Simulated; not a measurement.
# Sr2F2Mn2Ga2, r2SCAN: a self-consistent calculation at fixed positions

Program: an electronic-structure code (development build), plane waves with its own PAW datasets. The cell is a known structure type with other elements put in, at an estimated volume. It was generated, and needn't be a real material.

## Input

Lengths are in Å, energies in eV and positions fractional. Keys for the starting density, mixing and convergence are left out.

```yaml
crystal:
  lattice:
    - [4.04553741, 0.0, 0.0]
    - [0.0, 4.04553741, 0.0]
    - [0.0, 0.0, 9.04267002]
  atoms:
    - { symbol: Sr, position: [0.25, 0.25, 0.3424] }
    - { symbol: Sr, position: [0.75, 0.75, 0.6576] }
    - { symbol: F, position: [0.25, 0.75, 0.5] }
    - { symbol: F, position: [0.75, 0.25, 0.5] }
    - { symbol: Mn, position: [0.25, 0.75, 0.0] }
    - { symbol: Mn, position: [0.75, 0.25, 0.0] }
    - { symbol: Ga, position: [0.75, 0.75, 0.1642] }
    - { symbol: Ga, position: [0.25, 0.25, 0.8358] }
kpoints:
  mp_grid: { grid: [5, 5, 2], shift: [0.5, 0.5, 0.5] }
magnetization:
  spin_polarized: true
scf:
  occupations: { method: gaussian, width: 0.2383 }
hamiltonian:
  pseudopotentials: { kind: paw }
  xc: r2scan
basis:
  ecutwfc: 500
```

## Result

- Free energy: -24125.6932 eV per cell, -3015.7117 eV per atom (its zero depends on the PAW datasets)
- Energy extrapolated to zero smearing: -24125.6576 eV per cell
- Valence electrons: 90
- k-points at the start of the run: 6
- Spin: collinear
- Total spin moment of the cell: about 6.4 μB

Electrons near each atom are the smooth valence density's integral over a sphere (radii in Å: Sr 1.40, F 0.96, Mn 1.40, Ga 1.40). The spheres may overlap, only waves up to 11 Å⁻¹ are summed, and the values aren't ionic charges. The spin moments are the program's own, from other spheres that don't overlap.

| Atom | Electrons | Spin moment, μB |
|---|---|---|
| Sr 1 | 8.07 | -0.02 |
| Sr 2 | 8.07 | -0.02 |
| F 3 | 6.76 | 0.00 |
| F 4 | 6.76 | 0.00 |
| Mn 5 | 14.32 | 3.58 |
| Mn 6 | 14.32 | 3.58 |
| Ga 7 | 12.31 | -0.18 |
| Ga 8 | 12.31 | -0.18 |

Long-wave Fourier components of the smooth valence density, as its integral over the cell times exp(-iG·r), in electrons:

| h k l | d, Å | Re | Im |
|---|---|---|---|
| 0 0 1 | 9.043 | 17.9 | 0.00 |
| 0 0 2 | 4.521 | 22.0 | 0.00 |
| 0 1 1 | 3.693 | 7.78 | 0.00 |
| 0 1 -1 | 3.693 | -7.78 | 0.00 |
| 1 0 1 | 3.693 | 7.78 | 0.00 |
| 1 0 -1 | 3.693 | -7.78 | 0.00 |
| 0 1 2 | 3.015 | 24.7 | 0.00 |
| 0 1 -2 | 3.015 | -24.7 | 0.00 |
| 1 0 2 | 3.015 | 24.7 | 0.00 |
| 1 0 -2 | 3.015 | -24.7 | 0.00 |
| 0 0 3 | 3.014 | 0.46 | 0.00 |
| 1 1 0 | 2.861 | 4.37 | 0.00 |
| 1 -1 0 | 2.861 | -4.37 | 0.00 |
| 1 1 1 | 2.727 | 4.60 | 0.00 |

This state isn't known to be the ground state.
